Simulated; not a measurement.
# IrS2, PBEsol with spin-orbit coupling: a self-consistent calculation at fixed positions

Program: an electronic-structure code (development build), plane waves with its own PAW datasets. The cell is a known structure type with other elements put in, then strained and with its atoms displaced. It was generated, and needn't be a real material.

## Input

Lengths are in Å, energies in eV and positions fractional. Keys for the starting density, mixing and convergence are left out.

```yaml
crystal:
  lattice:
    - [1.766153, 3.00554, -0.125528]
    - [-1.717666, 2.977546, -0.016493]
    - [-0.175716, -0.132142, 5.59982]
  atoms:
    - { symbol: Ir, position: [0.031908, 0.987143, 0.99489], spin: 1, spin_axis: [-0.03135, -0.02358, 0.99923] }
    - { symbol: S, position: [0.376704, 0.313284, 0.25276] }
    - { symbol: S, position: [0.699646, 0.637253, 0.768009] }
kpoints:
  mp_grid: { grid: [6, 6, 3], shift: [0.0, 0.5, 0.5] }
magnetization:
  noncollinear: true
  spin_orbit: true
scf:
  occupations: { method: fermi_dirac }
hamiltonian:
  pseudopotentials: { kind: paw_fr }
  xc: pbesol
basis:
  ecutwfc: 420
```

## Result

- Free energy: -13600.7957 eV per cell, -4533.5986 eV per atom (its zero depends on the PAW datasets)
- Energy extrapolated to zero smearing: -13600.7556 eV per cell
- Valence electrons: 29
- k-points at the start of the run: 108
- Spin: spinor wavefunctions, with every site's spin moment under 0.01 μB

Electrons near each atom are the smooth valence density's integral over a sphere (radii in Å: Ir 1.40, S 1.32). The spheres may overlap, only waves up to 11 Å⁻¹ are summed, and the values aren't ionic charges.

| Atom | Electrons |
|---|---|
| Ir 1 | 16.10 |
| S 2 | 5.27 |
| S 3 | 5.44 |

Long-wave Fourier components of the smooth valence density, as its integral over the cell times exp(-iG·r), in electrons:

| h k l | d, Å | Re | Im |
|---|---|---|---|
| 0 0 1 | 5.587 | 14.7 | 0.42 |
| 1 0 0 | 3.025 | 7.11 | -1.33 |
| 1 1 0 | 2.989 | 7.53 | -0.99 |
| 0 1 0 | 2.988 | 7.19 | 0.38 |
| 0 0 2 | 2.793 | 4.84 | 1.19 |
| 1 0 -1 | 2.751 | 12.3 | -2.71 |
| 1 1 -1 | 2.688 | 4.89 | -1.27 |
| 0 1 1 | 2.669 | 5.09 | 0.66 |
| 0 1 -1 | 2.603 | 11.5 | 1.08 |
| 1 1 1 | 2.586 | 11.6 | -1.21 |
| 1 0 1 | 2.578 | 5.10 | -0.39 |
| 1 0 -2 | 2.136 | 7.40 | -1.82 |
| 1 1 -2 | 2.090 | 6.70 | -1.10 |
| 0 1 2 | 2.072 | 6.80 | 0.90 |

This state isn't known to be the ground state.
